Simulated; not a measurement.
# Sn8Hf8, RPBE: a self-consistent calculation at fixed positions

Program: an electronic-structure code (development build), plane waves with its own PAW datasets. The cell is a slab in vacuum. It was generated, and needn't be a real material.

## Input

Lengths are in Å, energies in eV and positions fractional. Keys for the starting density, mixing and convergence are left out.

```yaml
crystal:
  lattice:
    - [5.748947, 0.0, 0.0]
    - [0.011873, -8.116531, 0.0]
    - [0.0, 0.0, 18.170811]
  atoms:
    - { symbol: Sn, position: [0.853256, 0.950667, 0.042776] }
    - { symbol: Sn, position: [0.873362, 0.439533, 0.277913] }
    - { symbol: Sn, position: [0.384609, 0.533851, 0.17068] }
    - { symbol: Sn, position: [0.378416, 0.012725, 0.395047] }
    - { symbol: Sn, position: [0.183173, 0.155032, 0.229674] }
    - { symbol: Sn, position: [0.113869, 0.595848, 0.442544] }
    - { symbol: Sn, position: [0.645571, 0.394727, 0.015816] }
    - { symbol: Sn, position: [0.650289, 0.868169, 0.236528] }
    - { symbol: Hf, position: [0.191096, 0.30082, 0.064771] }
    - { symbol: Hf, position: [0.178465, 0.788036, 0.282413] }
    - { symbol: Hf, position: [0.671135, 0.204674, 0.166359] }
    - { symbol: Hf, position: [0.673859, 0.687609, 0.395363] }
    - { symbol: Hf, position: [0.84925, 0.634128, 0.111303] }
    - { symbol: Hf, position: [0.865083, 0.144724, 0.343498] }
    - { symbol: Hf, position: [0.370616, 0.885943, 0.104665] }
    - { symbol: Hf, position: [0.299691, 0.367213, 0.318209] }
kpoints:
  mp_grid: { grid: [3, 3, 1], shift: [0.0, 0.0, 0.0] }
magnetization:
  spin_polarized: false
scf:
  occupations: { method: gaussian, width: 0.0282 }
  lower_state_search: "off"
hamiltonian:
  pseudopotentials: { kind: paw }
  xc: rpbe
basis:
  ecutwfc: 420
```

## Result

- Free energy: -174125.4826 eV per cell, -10882.8427 eV per atom (its zero depends on the PAW datasets)
- Energy extrapolated to zero smearing: -174125.4764 eV per cell
- Valence electrons: 320
- k-points at the start of the run: 5
- Spin: not polarised

Electrons near each atom are the smooth valence density's integral over a sphere (radii in Å: Sn 1.40, Hf 1.40). The spheres may overlap, only waves up to 11 Å⁻¹ are summed, and the values aren't ionic charges.

| Atom | Electrons |
|---|---|
| Sn 1 | 12.23 |
| Sn 2 | 12.50 |
| Sn 3 | 12.37 |
| Sn 4 | 12.22 |
| Sn 5 | 12.60 |
| Sn 6 | 12.22 |
| Sn 7 | 12.27 |
| Sn 8 | 12.35 |
| Hf 9 | 23.71 |
| Hf 10 | 23.76 |
| Hf 11 | 23.80 |
| Hf 12 | 23.68 |
| Hf 13 | 23.79 |
| Hf 14 | 23.88 |
| Hf 15 | 23.73 |
| Hf 16 | 24.10 |

Long-wave Fourier components of the smooth valence density, as its integral over the cell times exp(-iG·r), in electrons:

| h k l | d, Å | Re | Im |
|---|---|---|---|
| 0 0 1 | 18.171 | 36.3 | -221 |
| 0 0 2 | 9.085 | -34.8 | -12.5 |
| 0 1 0 | 8.117 | -7.83 | -4.37 |
| 0 1 1 | 7.411 | -2.13 | -19.5 |
| 0 1 -1 | 7.411 | 7.01 | -18.3 |
| 0 0 3 | 6.057 | 36.7 | -62.9 |
| 0 1 2 | 6.053 | -14.5 | 7.16 |
| 0 1 -2 | 6.053 | -6.75 | 13.4 |
| 1 0 0 | 5.749 | 0.17 | -1.96 |
| 1 0 1 | 5.481 | -13.3 | 5.88 |
| 1 0 -1 | 5.481 | -0.22 | 5.37 |
| 1 0 2 | 4.858 | 1.56 | 25.0 |
| 1 0 -2 | 4.858 | -3.18 | -0.68 |
| 0 1 3 | 4.854 | 19.4 | -17.5 |

This state isn't known to be the ground state.
